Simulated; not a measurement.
# CsFe2Sb2, PBE: a self-consistent calculation at fixed positions

Program: an electronic-structure code (development build), plane waves with its own PAW datasets. The cell is strained, with displaced atoms. It was generated, and needn't be a real material.

## Input

Lengths are in Å, energies in eV and positions fractional. Keys for the starting density, mixing and convergence are left out.

```yaml
crystal:
  lattice:
    - [0.067029, 4.021017, 0.022169]
    - [4.036145, 0.067029, -0.066862]
    - [2.173358, 2.003648, -7.666415]
  atoms:
    - { symbol: Cs, position: [0.995223, 0.029305, 0.995845] }
    - { symbol: Fe, position: [0.725209, 0.184955, 0.510024] }
    - { symbol: Fe, position: [0.212056, 0.73765, 0.501526] }
    - { symbol: Sb, position: [0.429855, 0.367213, 0.252864] }
    - { symbol: Sb, position: [0.614024, 0.631971, 0.721237] }
kpoints:
  mp_grid: { grid: [5, 5, 3], shift: [0.0, 0.5, 0.5] }
magnetization:
  spin_polarized: false
scf:
  occupations: { method: fermi_dirac, width: 0.0101 }
  lower_state_search: "off"
hamiltonian:
  pseudopotentials: { kind: paw }
  xc: pbe
basis:
  ecutwfc: 420
```

## Result

- Free energy: -27598.6333 eV per cell, -5519.7267 eV per atom (its zero depends on the PAW datasets)
- Energy extrapolated to zero smearing: -27598.6310 eV per cell
- Valence electrons: 71
- k-points at the start of the run: 38
- Spin: not polarised

Electrons near each atom are the smooth valence density's integral over a sphere (radii in Å: Cs 1.40, Fe 1.40, Sb 1.40). The spheres may overlap, only waves up to 11 Å⁻¹ are summed, and the values aren't ionic charges.

| Atom | Electrons |
|---|---|
| Cs 1 | 6.76 |
| Fe 2 | 15.56 |
| Fe 3 | 15.44 |
| Sb 4 | 13.13 |
| Sb 5 | 13.29 |

Long-wave Fourier components of the smooth valence density, as its integral over the cell times exp(-iG·r), in electrons:

| h k l | d, Å | Re | Im |
|---|---|---|---|
| 0 0 1 | 7.641 | -25.5 | 1.07 |
| 0 1 1 | 3.931 | -13.4 | -2.69 |
| 1 0 0 | 3.898 | -12.2 | 2.81 |
| 1 0 1 | 3.876 | -7.07 | 0.50 |
| 0 1 0 | 3.868 | -5.78 | 0.17 |
| 0 0 2 | 3.820 | 9.48 | -5.00 |
| 0 1 2 | 3.213 | 20.8 | 2.47 |
| 1 0 -1 | 3.173 | 14.3 | -2.61 |
| 1 0 2 | 3.138 | 22.4 | 0.95 |
| 0 1 -1 | 3.113 | 13.3 | -3.07 |
| 1 1 1 | 2.896 | -1.01 | -10.0 |
| 1 -1 0 | 2.800 | -2.79 | -0.74 |
| 1 1 2 | 2.721 | 16.7 | 7.36 |
| 1 1 0 | 2.694 | 24.1 | 8.35 |

This state isn't known to be the ground state.
